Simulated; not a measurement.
# Ba2Ti2O6, r2SCAN: a self-consistent calculation at fixed positions

Program: an electronic-structure code (development build), plane waves with its own PAW datasets. The cell matches entry 9014074 of the Crystallography Open Database, at 1.001 times its volume per atom.

## Input

Lengths are in Å, energies in eV and positions fractional. Keys for the starting density, mixing and convergence are left out.

```yaml
crystal:
  lattice:
    - [8.01137119, 0.0, 0.0]
    - [0.01013351, 4.00567559, 0.0]
    - [0.01013351, 0.0101135, 4.00565558]
  atoms:
    - { symbol: Ba, position: [0.0, 0.0, 0.0] }
    - { symbol: Ba, position: [0.5, 0.0, 0.0] }
    - { symbol: Ti, position: [0.2435, 0.487, 0.487] }
    - { symbol: Ti, position: [0.7435, 0.487, 0.487] }
    - { symbol: O, position: [0.2546, 0.5092, 0.0189] }
    - { symbol: O, position: [0.7546, 0.5092, 0.0189] }
    - { symbol: O, position: [0.00945, 0.5092, 0.5092] }
    - { symbol: O, position: [0.50945, 0.5092, 0.5092] }
    - { symbol: O, position: [0.2546, 0.0189, 0.5092] }
    - { symbol: O, position: [0.7546, 0.0189, 0.5092] }
kpoints:
  mp_grid: { grid: [3, 5, 5], shift: [0.0, 0.0, 0.0] }
magnetization:
  spin_polarized: true
scf:
  occupations: { method: cold, width: 0.1327 }
hamiltonian:
  pseudopotentials: { kind: paw }
  xc: r2scan
basis:
  ecutwfc: 500
```

## Result

- Free energy: -20367.6641 eV per cell, -2036.7664 eV per atom (its zero depends on the PAW datasets)
- Energy extrapolated to zero smearing: -20367.6641 eV per cell
- Valence electrons: 80
- k-points at the start of the run: 24
- Spin: collinear, with every site's spin moment under 0.01 μB

Electrons near each atom are the smooth valence density's integral over a sphere (radii in Å: Ba 1.40, Ti 1.40, O 0.95). The spheres may overlap, only waves up to 11 Å⁻¹ are summed, and the values aren't ionic charges.

| Atom | Electrons |
|---|---|
| Ba 1 | 7.44 |
| Ba 2 | 7.44 |
| Ti 3 | 11.86 |
| Ti 4 | 11.86 |
| O 5 | 5.75 |
| O 6 | 5.75 |
| O 7 | 5.75 |
| O 8 | 5.75 |
| O 9 | 5.75 |
| O 10 | 5.75 |

Long-wave Fourier components of the smooth valence density, as its integral over the cell times exp(-iG·r), in electrons:

| h k l | d, Å | Re | Im |
|---|---|---|---|
| 2 0 0 | 4.006 | -17.1 | -1.48 |
| 0 0 1 | 4.006 | -17.1 | -1.48 |
| 0 1 0 | 4.006 | -17.1 | -1.48 |
| 0 1 1 | 2.836 | 11.1 | 4.39 |
| 2 0 1 | 2.836 | 11.0 | 4.39 |
| 2 1 0 | 2.836 | 11.0 | 4.39 |
| 2 -1 0 | 2.829 | 11.0 | 0.00 |
| 2 0 -1 | 2.829 | 11.0 | 0.00 |
| 0 1 -1 | 2.829 | 11.0 | 0.00 |
| 2 1 1 | 2.318 | 14.0 | -8.00 |
| 2 -1 -1 | 2.311 | 14.2 | 2.67 |
| 2 1 -1 | 2.311 | 14.2 | -2.67 |
| 2 -1 1 | 2.311 | 14.2 | -2.67 |
| 4 0 0 | 2.003 | 29.4 | -1.36 |

This state isn't known to be the ground state.
